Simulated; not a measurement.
# BaO2H4Cl, a composed functional: a self-consistent calculation at fixed positions

Program: an electronic-structure code (development build), plane waves with its own PAW datasets. The system is an isolated atom, molecule or cluster in a periodic box.

## Input

Lengths are in Å, energies in eV and positions fractional. Keys for the starting density, mixing and convergence are left out.

```yaml
crystal:
  lattice:
    - [14.983133, 0.0, 0.0]
    - [0.0, 14.983133, 0.0]
    - [0.0, 0.0, 14.983133]
  atoms:
    - { symbol: Ba, position: [0.5, 0.5, 0.5] }
    - { symbol: O, position: [0.670360234, 0.5, 0.569986848] }
    - { symbol: H, position: [0.686609315, 0.5, 0.632653949] }
    - { symbol: H, position: [0.725970908, 0.5, 0.536840943] }
    - { symbol: O, position: [0.414819883, 0.647536291, 0.569986848] }
    - { symbol: H, position: [0.406695343, 0.661608407, 0.632653949] }
    - { symbol: H, position: [0.387014546, 0.695696547, 0.536840943] }
    - { symbol: Cl, position: [0.403327277, 0.332557932, 0.57942956] }
kpoints:
  mp_grid: { grid: [1, 1, 1], shift: [0.0, 0.0, 0.0] }
magnetization:
  spin_polarized: false
scf:
  occupations: { method: methfessel_paxton, width: 0.025 }
  lower_state_search: "off"
hamiltonian:
  pseudopotentials: { kind: paw }
  xc: { exchange: r2scan, correlation: pbe }
total_charge: 1
basis:
  ecutwfc: 500
```

## Result

- Free energy: -8248.5002 eV per cell, -1031.0625 eV per atom (its zero depends on the PAW datasets)
- Energy extrapolated to zero smearing: -8248.5002 eV per cell
- Valence electrons: 32
- k-points at the start of the run: 1
- Spin: not polarised

Electrons near each atom are the smooth valence density's integral over a sphere (radii in Å: Ba 1.40, O 0.95, H 0.66, Cl 1.28). The spheres may overlap, only waves up to 11 Å⁻¹ are summed, and the values aren't ionic charges.

| Atom | Electrons |
|---|---|
| Ba 1 | 7.26 |
| O 2 | 6.03 |
| H 3 | 1.03 |
| H 4 | 1.03 |
| O 5 | 6.03 |
| H 6 | 1.03 |
| H 7 | 1.03 |
| Cl 8 | 6.17 |

Long-wave Fourier components of the smooth valence density, as its integral over the cell times exp(-iG·r), in electrons:

| h k l | d, Å | Re | Im |
|---|---|---|---|
| 0 0 1 | 14.983 | -28.7 | 10.3 |
| 0 1 0 | 14.983 | -24.2 | -0.11 |
| 1 0 0 | 14.983 | -24.5 | -1.37 |
| 0 1 1 | 10.595 | 22.2 | -7.10 |
| 0 1 -1 | 10.595 | 21.6 | 6.92 |
| 1 0 1 | 10.595 | 22.8 | -6.10 |
| 1 0 -1 | 10.595 | 21.3 | 8.28 |
| 1 1 0 | 10.595 | 17.8 | -2.60 |
| 1 -1 0 | 10.595 | 18.4 | -2.29 |
| 1 1 1 | 8.650 | -15.5 | 6.78 |
| 1 1 -1 | 8.650 | -17.3 | -1.78 |
| 1 -1 1 | 8.650 | -15.6 | 6.66 |
| 1 -1 -1 | 8.650 | -17.7 | -2.80 |
| 0 0 2 | 7.492 | 20.1 | -17.1 |

This state isn't known to be the ground state.
